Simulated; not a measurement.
# NaRhRb2F6, PBE: a self-consistent calculation at fixed positions

Program: an electronic-structure code (development build), plane waves with its own PAW datasets. The cell is a slab in vacuum. It was generated, and needn't be a real material.

## Input

Lengths are in Å, energies in eV and positions fractional. Keys for the starting density, mixing and convergence are left out.

```yaml
crystal:
  lattice:
    - [5.884866, 0.0, 0.0]
    - [2.848653, 5.254757, 0.0]
    - [0.0, 0.0, 16.094008]
  atoms:
    - { symbol: Na, position: [0.514355, 0.562036, 0.041294] }
    - { symbol: Rh, position: [0.165852, 0.200061, 0.192033] }
    - { symbol: Rb, position: [0.525424, 0.509935, 0.270805] }
    - { symbol: Rb, position: [0.884829, 0.852442, 0.109829] }
    - { symbol: F, position: [0.504505, 0.044319, 0.260314] }
    - { symbol: F, position: [0.36898, 0.323844, 0.128479] }
    - { symbol: F, position: [0.867944, 0.351415, 0.117696] }
    - { symbol: F, position: [0.037418, 0.033127, 0.258521] }
    - { symbol: F, position: [0.038321, 0.524407, 0.263213] }
    - { symbol: F, position: [0.379424, 0.907481, 0.122707] }
kpoints:
  mp_grid: { grid: [4, 4, 1], shift: [0.0, 0.5, 0.0] }
magnetization:
  spin_polarized: false
scf:
  occupations: { method: cold, width: 0.0167 }
  lower_state_search: "off"
hamiltonian:
  pseudopotentials: { kind: paw }
  xc: pbe
basis:
  ecutwfc: 420
```

## Result

- Free energy: -19278.1063 eV per cell, -1927.8106 eV per atom (its zero depends on the PAW datasets)
- Energy extrapolated to zero smearing: -19278.1063 eV per cell
- Valence electrons: 86
- k-points at the start of the run: 8
- Spin: not polarised

Electrons near each atom are the smooth valence density's integral over a sphere (radii in Å: Na 1.40, Rh 1.40, Rb 1.40, F 0.96). The spheres may overlap, only waves up to 11 Å⁻¹ are summed, and the values aren't ionic charges.

| Atom | Electrons |
|---|---|
| Na 1 | 8.26 |
| Rh 2 | 16.83 |
| Rb 3 | 7.45 |
| Rb 4 | 7.45 |
| F 5 | 6.64 |
| F 6 | 6.72 |
| F 7 | 6.73 |
| F 8 | 6.74 |
| F 9 | 6.65 |
| F 10 | 6.73 |

Long-wave Fourier components of the smooth valence density, as its integral over the cell times exp(-iG·r), in electrons:

| h k l | d, Å | Re | Im |
|---|---|---|---|
| 0 0 1 | 16.094 | 33.4 | -67.7 |
| 0 0 2 | 8.047 | -30.6 | -38.2 |
| 0 0 3 | 5.365 | -17.2 | 6.09 |
| 0 1 0 | 5.255 | -0.50 | -14.6 |
| 1 0 0 | 5.174 | -0.74 | -13.5 |
| 1 1 0 | 5.095 | -5.70 | -13.9 |
| 0 1 1 | 4.995 | -18.0 | -6.79 |
| 0 1 -1 | 4.995 | 12.6 | 0.24 |
| 1 0 1 | 4.925 | -17.5 | -7.15 |
| 1 0 -1 | 4.925 | 9.42 | 0.65 |
| 1 1 1 | 4.858 | -9.51 | 1.92 |
| 1 1 -1 | 4.858 | 11.4 | -16.4 |
| 0 1 2 | 4.400 | -18.1 | 11.7 |
| 0 1 -2 | 4.400 | 0.79 | 16.8 |

This state isn't known to be the ground state.
